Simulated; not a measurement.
# Al2W2O8, PBE with spin-orbit coupling: a self-consistent calculation at fixed positions

Program: an electronic-structure code (development build), plane waves with its own PAW datasets. The cell is strained, with displaced atoms. It was generated, and needn't be a real material.

## Input

Lengths are in Å, energies in eV and positions fractional. Keys for the starting density, mixing and convergence are left out.

```yaml
crystal:
  lattice:
    - [4.579097, 2.884319, 0.023108]
    - [4.589031, -2.900111, -0.020959]
    - [0.182358, -0.035364, -4.500924]
  atoms:
    - { symbol: Al, position: [0.266447, 0.279135, 0.525765] }
    - { symbol: Al, position: [0.768294, 0.729844, 0.485131] }
    - { symbol: W, position: [0.7609, 0.224545, 0.978952] }
    - { symbol: W, position: [0.229619, 0.776705, 0.985689] }
    - { symbol: O, position: [0.385147, 0.905409, 0.699977] }
    - { symbol: O, position: [0.107405, 0.605146, 0.278238] }
    - { symbol: O, position: [0.578571, 0.098079, 0.292025] }
    - { symbol: O, position: [0.916364, 0.366876, 0.692588] }
    - { symbol: O, position: [0.092547, 0.125867, 0.215918] }
    - { symbol: O, position: [0.91474, 0.866964, 0.797164] }
    - { symbol: O, position: [0.382583, 0.410136, 0.784064] }
    - { symbol: O, position: [0.589495, 0.602945, 0.230035] }
kpoints:
  mp_grid: { grid: [4, 4, 4], shift: [0.0, 0.0, 0.0] }
magnetization:
  noncollinear: true
  spin_orbit: true
scf:
  occupations: { method: gaussian, width: 0.0169 }
hamiltonian:
  pseudopotentials: { kind: paw_fr }
  xc: pbe
basis:
  ecutwfc: 420
```

## Result

- Free energy: -26440.7922 eV per cell, -2203.3993 eV per atom (its zero depends on the PAW datasets)
- Energy extrapolated to zero smearing: -26440.7922 eV per cell
- Valence electrons: 82
- k-points at the start of the run: 36
- Spin: spinor wavefunctions, with every site's spin moment under 0.01 μB

Electrons near each atom are the smooth valence density's integral over a sphere (radii in Å: Al 1.40, W 1.40, O 0.95). The spheres may overlap, only waves up to 11 Å⁻¹ are summed, and the values aren't ionic charges.

| Atom | Electrons |
|---|---|
| Al 1 | 4.21 |
| Al 2 | 3.32 |
| W 3 | 13.24 |
| W 4 | 13.90 |
| O 5 | 5.88 |
| O 6 | 5.91 |
| O 7 | 5.83 |
| O 8 | 5.88 |
| O 9 | 5.76 |
| O 10 | 5.97 |
| O 11 | 5.91 |
| O 12 | 5.76 |

Long-wave Fourier components of the smooth valence density, as its integral over the cell times exp(-iG·r), in electrons:

| h k l | d, Å | Re | Im |
|---|---|---|---|
| 0 1 0 | 4.897 | 2.49 | -0.30 |
| 1 0 0 | 4.884 | 2.69 | -2.63 |
| 1 1 0 | 4.580 | 16.9 | 0.58 |
| 0 0 1 | 4.501 | 15.9 | 1.62 |
| 0 1 1 | 3.372 | 2.99 | 1.44 |
| 1 0 1 | 3.324 | 3.20 | 1.45 |
| 1 0 -1 | 3.296 | 1.81 | -1.70 |
| 1 1 1 | 3.277 | 18.3 | 4.40 |
| 0 1 -1 | 3.258 | 2.47 | 0.14 |
| 1 1 -1 | 3.148 | 18.9 | -0.22 |
| 1 -1 0 | 2.892 | -12.7 | 0.55 |
| 1 2 0 | 2.704 | -1.36 | -0.31 |
| 2 1 0 | 2.697 | 1.48 | -0.20 |
| 1 -1 -1 | 2.450 | -3.99 | 0.46 |

This state isn't known to be the ground state.
